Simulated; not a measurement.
# CsCrH2S7, PBE: a self-consistent calculation at fixed positions

Program: an electronic-structure code (development build), plane waves with its own PAW datasets. The cell is a known structure type with other elements put in, at an estimated volume. It was generated, and needn't be a real material.

## Input

Lengths are in Å, energies in eV and positions fractional. Keys for the starting density, mixing and convergence are left out.

```yaml
crystal:
  lattice:
    - [4.110579, 4.569858, 0.0]
    - [4.110579, -4.569858, 0.0]
    - [0.851643, 0.0, -6.406676]
  atoms:
    - { symbol: Cs, position: [0.89716, 0.10284, 0.0] }
    - { symbol: Cr, position: [0.48837, 0.51163, 0.5] }
    - { symbol: H, position: [0.94007, 0.66113, 0.5753] }
    - { symbol: H, position: [0.33887, 0.05993, 0.4247] }
    - { symbol: S, position: [0.67587, 0.64289, 0.7663] }
    - { symbol: S, position: [0.35711, 0.32413, 0.2337] }
    - { symbol: S, position: [0.84387, 0.52393, 0.3352] }
    - { symbol: S, position: [0.47607, 0.15613, 0.6648] }
    - { symbol: S, position: [0.17438, 0.54942, 0.7166] }
    - { symbol: S, position: [0.45058, 0.82562, 0.2834] }
    - { symbol: S, position: [0.0073, 0.9927, 0.5] }
kpoints:
  mp_grid: { grid: [3, 3, 3], shift: [0.0, 0.0, 0.5] }
magnetization:
  spin_polarized: false
scf:
  occupations: { method: gaussian, width: 0.0739 }
  lower_state_search: "off"
hamiltonian:
  pseudopotentials: { kind: paw }
  xc: pbe
basis:
  ecutwfc: 420
```

## Result

- Free energy: -15390.9648 eV per cell, -1399.1786 eV per atom (its zero depends on the PAW datasets)
- Energy extrapolated to zero smearing: -15390.9466 eV per cell
- Valence electrons: 67
- k-points at the start of the run: 10
- Spin: not polarised

Electrons near each atom are the smooth valence density's integral over a sphere (radii in Å: Cs 1.40, Cr 1.40, H 0.66, S 1.32). The spheres may overlap, only waves up to 11 Å⁻¹ are summed, and the values aren't ionic charges.

| Atom | Electrons |
|---|---|
| Cs 1 | 6.70 |
| Cr 2 | 13.72 |
| H 3 | 0.51 |
| H 4 | 0.51 |
| S 5 | 5.07 |
| S 6 | 5.07 |
| S 7 | 5.05 |
| S 8 | 5.05 |
| S 9 | 5.06 |
| S 10 | 5.06 |
| S 11 | 4.91 |

Long-wave Fourier components of the smooth valence density, as its integral over the cell times exp(-iG·r), in electrons:

| h k l | d, Å | Re | Im |
|---|---|---|---|
| 0 0 1 | 6.407 | -18.4 | 0.00 |
| 0 1 0 | 6.083 | -11.6 | -0.48 |
| 1 0 0 | 6.083 | -11.6 | 0.48 |
| 0 1 1 | 4.645 | 10.8 | -5.66 |
| 1 0 1 | 4.645 | 10.8 | 5.66 |
| 1 -1 0 | 4.570 | 15.3 | 1.67 |
| 0 1 -1 | 4.209 | 13.0 | -2.58 |
| 1 0 -1 | 4.209 | 13.0 | 2.58 |
| 1 1 0 | 4.075 | 8.86 | 0.00 |
| 1 -1 1 | 3.720 | -9.24 | 6.06 |
| 1 -1 -1 | 3.720 | -9.24 | 6.06 |
| 1 1 1 | 3.664 | -11.4 | 0.00 |
| 1 1 -1 | 3.250 | -2.19 | 0.00 |
| 0 0 2 | 3.203 | 3.19 | 0.00 |

This state isn't known to be the ground state.
